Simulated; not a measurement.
# Ru2Mn2, a composed functional: a self-consistent calculation at fixed positions

Program: an electronic-structure code (development build), plane waves with its own PAW datasets. The cell is a known structure type with other elements put in, then strained and with its atoms displaced. It was generated, and needn't be a real material.

## Input

Lengths are in Å, energies in eV and positions fractional. Keys for the starting density, mixing and convergence are left out.

```yaml
crystal:
  lattice:
    - [2.850511, 3.310683, -0.034982]
    - [2.884785, -3.340062, -0.044786]
    - [0.038514, -0.004057, -2.753417]
  atoms:
    - { symbol: Ru, position: [0.211504, 0.789763, 0.486916] }
    - { symbol: Ru, position: [0.775019, 0.213785, 0.512367] }
    - { symbol: Mn, position: [0.272938, 0.290886, 0.99684] }
    - { symbol: Mn, position: [0.723851, 0.731514, 0.998861] }
kpoints:
  mp_grid: { grid: [4, 4, 6], shift: [0.0, 0.5, 0.5] }
magnetization:
  spin_polarized: false
scf:
  occupations: { method: fermi_dirac }
  lower_state_search: "off"
hamiltonian:
  pseudopotentials: { kind: paw }
  xc: { exchange: { slater: 0.89, b88: 0.11 }, correlation: pbesol }
basis:
  ecutwfc: 420
```

## Result

- Free energy: -19133.7768 eV per cell, -4783.4442 eV per atom (its zero depends on the PAW datasets)
- Energy extrapolated to zero smearing: -19133.6733 eV per cell
- Valence electrons: 62
- k-points at the start of the run: 48
- Spin: not polarised

Electrons near each atom are the smooth valence density's integral over a sphere (radii in Å: Ru 1.40, Mn 1.40). The spheres may overlap, only waves up to 11 Å⁻¹ are summed, and the values aren't ionic charges.

| Atom | Electrons |
|---|---|
| Ru 1 | 15.29 |
| Ru 2 | 15.29 |
| Mn 3 | 14.88 |
| Mn 4 | 14.93 |

Long-wave Fourier components of the smooth valence density, as its integral over the cell times exp(-iG·r), in electrons:

| h k l | d, Å | Re | Im |
|---|---|---|---|
| 0 1 0 | 4.365 | 1.26 | 0.26 |
| 1 0 0 | 4.321 | 1.07 | 0.17 |
| 1 -1 0 | 3.325 | 3.05 | 0.77 |
| 1 1 0 | 2.867 | -0.60 | 1.74 |
| 0 0 1 | 2.753 | 2.05 | 0.23 |
| 0 1 1 | 2.353 | -5.39 | 0.20 |
| 1 0 1 | 2.342 | -6.54 | -0.24 |
| 0 1 -1 | 2.304 | -7.68 | 0.33 |
| 1 0 -1 | 2.302 | -4.38 | -0.06 |
| 0 2 0 | 2.182 | -26.5 | 2.37 |
| 2 0 0 | 2.160 | -27.0 | -1.31 |
| 1 -1 -1 | 2.123 | 27.4 | 1.65 |
| 1 -1 1 | 2.118 | 26.4 | 2.07 |
| 1 -2 0 | 2.075 | -10.9 | -0.99 |

This state isn't known to be the ground state.
